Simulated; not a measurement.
# S2C2Na, a composed functional: a self-consistent calculation at fixed positions

Program: an electronic-structure code (development build), plane waves with its own PAW datasets. The cell is a crystal's, with a point defect. It was generated, and needn't be a real material.

## Input

Lengths are in Å, energies in eV and positions fractional. Keys for the starting density, mixing and convergence are left out.

```yaml
crystal:
  lattice:
    - [3.858914, -0.014868, -0.0193]
    - [-1.942333, 3.34879, 0.011078]
    - [-1.973615, 1.124626, 7.998366]
  atoms:
    - { symbol: S, position: [0.436791, 0.543984, 0.163206] }
    - { symbol: S, position: [0.687255, 0.374679, 0.842001] }
    - { symbol: C, position: [0.504317, 0.450077, 0.500144] }
    - { symbol: Na, position: [0.18298, 0.872004, 0.486939] }
    - { symbol: C, position: [0.079467, 0.054445, 0.011796] }
kpoints:
  mp_grid: { grid: [6, 5, 3], shift: [0.0, 0.5, 0.5] }
magnetization:
  spin_polarized: false
scf:
  occupations: { method: fermi_dirac }
  lower_state_search: "off"
hamiltonian:
  pseudopotentials: { kind: paw }
  xc: { exchange: r2scan, correlation: pbesol }
basis:
  ecutwfc: 500
```

## Result

- Free energy: -3799.7356 eV per cell, -759.9471 eV per atom (its zero depends on the PAW datasets)
- Energy extrapolated to zero smearing: -3799.6656 eV per cell
- Valence electrons: 29
- k-points at the start of the run: 46
- Spin: not polarised

Electrons near each atom are the smooth valence density's integral over a sphere (radii in Å: S 1.32, C 1.06, Na 1.40). The spheres may overlap, only waves up to 11 Å⁻¹ are summed, and the values aren't ionic charges.

| Atom | Electrons |
|---|---|
| S 1 | 4.97 |
| S 2 | 4.87 |
| C 3 | 3.12 |
| Na 4 | 8.64 |
| C 5 | 2.98 |

Long-wave Fourier components of the smooth valence density, as its integral over the cell times exp(-iG·r), in electrons:

| h k l | d, Å | Re | Im |
|---|---|---|---|
| 0 0 1 | 7.988 | -2.78 | -1.03 |
| 0 0 2 | 3.994 | 9.59 | 0.90 |
| 1 -1 -1 | 3.325 | -0.18 | 9.12 |
| 0 1 0 | 3.309 | -0.27 | 2.16 |
| 1 0 0 | 3.295 | -1.35 | -5.75 |
| 1 -1 0 | 3.221 | 3.01 | -8.42 |
| 0 1 1 | 3.219 | -0.12 | -5.29 |
| 1 0 -1 | 3.216 | 3.36 | 4.96 |
| 1 -1 -2 | 2.937 | -3.25 | -3.66 |
| 0 1 -1 | 2.917 | -5.00 | -5.35 |
| 1 0 1 | 2.901 | -3.62 | 6.45 |
| 1 0 -2 | 2.746 | 5.16 | -8.17 |
| 0 1 2 | 2.742 | 6.84 | 4.66 |
| 1 -1 1 | 2.736 | 5.00 | 3.87 |

This state isn't known to be the ground state.
